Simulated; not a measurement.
# Bi2NdCdO4, a composed functional: a self-consistent calculation at fixed positions

Program: an electronic-structure code (development build), plane waves with its own PAW datasets. The cell is a known structure type with other elements put in, at an estimated volume. It was generated, and needn't be a real material.

## Input

Lengths are in Å, energies in eV and positions fractional. Keys for the starting density, mixing and convergence are left out.

```yaml
crystal:
  lattice:
    - [3.857358, 0.0, 0.0]
    - [0.0, 3.857358, 0.0]
    - [0.0, 0.0, 9.362832]
  atoms:
    - { symbol: Bi, position: [0.5, 0.5, 0.7374] }
    - { symbol: Bi, position: [0.5, 0.5, 0.2626] }
    - { symbol: Nd, position: [0.0, 0.0, 0.0] }
    - { symbol: Cd, position: [0.0, 0.0, 0.5] }
    - { symbol: O, position: [0.5, 0.0, 0.852] }
    - { symbol: O, position: [0.0, 0.5, 0.852] }
    - { symbol: O, position: [0.5, 0.0, 0.148] }
    - { symbol: O, position: [0.0, 0.5, 0.148] }
kpoints:
  mp_grid: { grid: [5, 5, 2], shift: [0.0, 0.0, 0.5] }
magnetization:
  spin_polarized: false
scf:
  occupations: { method: fermi_dirac }
  lower_state_search: "off"
hamiltonian:
  pseudopotentials: { kind: paw }
  xc: { exchange: { rpw86: 0.37, pbe: 0.63 }, correlation: pbe }
basis:
  ecutwfc: 420
```

## Result

- Free energy: -42760.2260 eV per cell, -5345.0283 eV per atom (its zero depends on the PAW datasets)
- Energy extrapolated to zero smearing: -42759.9010 eV per cell
- Valence electrons: 88
- k-points at the start of the run: 6
- Spin: not polarised

Electrons near each atom are the smooth valence density's integral over a sphere (radii in Å: Bi 1.40, Nd 1.40, Cd 1.40, O 0.95). The spheres may overlap, only waves up to 11 Å⁻¹ are summed, and the values aren't ionic charges.

| Atom | Electrons |
|---|---|
| Bi 1 | 12.83 |
| Bi 2 | 12.83 |
| Nd 3 | 11.67 |
| Cd 4 | 18.67 |
| O 5 | 5.73 |
| O 6 | 5.73 |
| O 7 | 5.73 |
| O 8 | 5.73 |

Long-wave Fourier components of the smooth valence density, as its integral over the cell times exp(-iG·r), in electrons:

| h k l | d, Å | Re | Im |
|---|---|---|---|
| 0 0 1 | 9.363 | 5.44 | 0.00 |
| 0 0 2 | 4.681 | -1.34 | 0.00 |
| 0 1 0 | 3.857 | 4.55 | 0.00 |
| 1 0 0 | 3.857 | 4.55 | 0.00 |
| 0 1 1 | 3.567 | -5.34 | 0.00 |
| 0 1 -1 | 3.567 | -5.34 | 0.00 |
| 1 0 1 | 3.567 | -5.34 | 0.00 |
| 1 0 -1 | 3.567 | -5.34 | 0.00 |
| 0 0 3 | 3.121 | -20.4 | 0.00 |
| 0 1 2 | 2.977 | 35.3 | 0.00 |
| 0 1 -2 | 2.977 | 35.3 | 0.00 |
| 1 0 2 | 2.977 | 35.3 | 0.00 |
| 1 0 -2 | 2.977 | 35.3 | 0.00 |
| 1 1 0 | 2.728 | 15.4 | 0.00 |

This state isn't known to be the ground state.
